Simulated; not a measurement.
# Ge2H8, r2SCAN: a self-consistent calculation at fixed positions

Program: an electronic-structure code (development build), plane waves with its own PAW datasets. The cell is a known structure type with other elements put in, at an estimated volume. It was generated, and needn't be a real material.

## Input

Lengths are in Å, energies in eV and positions fractional. Keys for the starting density, mixing and convergence are left out.

```yaml
crystal:
  lattice:
    - [0.0, 4.282259, 0.0]
    - [4.17841, -2.14113, 0.0]
    - [-0.144257, 2.14113, -7.192256]
  atoms:
    - { symbol: Ge, position: [0.9258, 0.75, 0.75] }
    - { symbol: Ge, position: [0.0742, 0.25, 0.25] }
    - { symbol: H, position: [0.9698, 0.4509, 0.8035] }
    - { symbol: H, position: [0.3224, 0.0491, 0.6965] }
    - { symbol: H, position: [0.0302, 0.5491, 0.1965] }
    - { symbol: H, position: [0.6776, 0.9509, 0.3035] }
    - { symbol: H, position: [0.7493, 0.6467, 0.5765] }
    - { symbol: H, position: [0.6791, 0.8533, 0.9235] }
    - { symbol: H, position: [0.2507, 0.3533, 0.4235] }
    - { symbol: H, position: [0.3209, 0.1467, 0.0765] }
kpoints:
  mp_grid: { grid: [5, 4, 3], shift: [0.0, 0.0, 0.0] }
magnetization:
  spin_polarized: false
scf:
  occupations: { method: fermi_dirac, width: 0.0856 }
  lower_state_search: "off"
hamiltonian:
  pseudopotentials: { kind: paw }
  xc: r2scan
basis:
  ecutwfc: 500
```

## Result

- Free energy: -8731.9293 eV per cell, -873.1929 eV per atom (its zero depends on the PAW datasets)
- Energy extrapolated to zero smearing: -8731.9293 eV per cell
- Valence electrons: 36
- k-points at the start of the run: 31
- Spin: not polarised

Electrons near each atom are the smooth valence density's integral over a sphere (radii in Å: Ge 1.40, H 0.66). The spheres may overlap, only waves up to 11 Å⁻¹ are summed, and the values aren't ionic charges.

| Atom | Electrons |
|---|---|
| Ge 1 | 13.32 |
| Ge 2 | 13.32 |
| H 3 | 0.65 |
| H 4 | 0.65 |
| H 5 | 0.65 |
| H 6 | 0.65 |
| H 7 | 0.66 |
| H 8 | 0.66 |
| H 9 | 0.66 |
| H 10 | 0.66 |

Long-wave Fourier components of the smooth valence density, as the integral over the cell of the density times exp(-iG·r), in electrons:

| h k l | d, Å | Re | Im |
|---|---|---|---|
| 1 0 0 | 3.692 | 19.3 | 0.00 |
| 1 -1 1 | 3.692 | 19.3 | 0.00 |
| 1 0 1 | 3.675 | -9.78 | 0.00 |
| 1 -1 0 | 3.675 | 9.78 | 0.00 |
| 0 1 -1 | 3.644 | 22.2 | 0.00 |
| 0 0 2 | 3.596 | -21.8 | 0.00 |
| 0 1 1 | 3.581 | -20.8 | 0.00 |
| 1 0 -1 | 2.997 | 9.06 | 0.00 |
| 1 -1 2 | 2.997 | -9.06 | 0.00 |
| 1 0 2 | 2.970 | -18.9 | 0.00 |
| 1 -1 -1 | 2.970 | -18.9 | 0.00 |
| 1 1 0 | 2.311 | -11.1 | 0.00 |
| 1 -2 1 | 2.311 | 11.1 | 0.00 |
| 1 0 -2 | 2.306 | -14.6 | 0.00 |

This state isn't known to be the ground state.
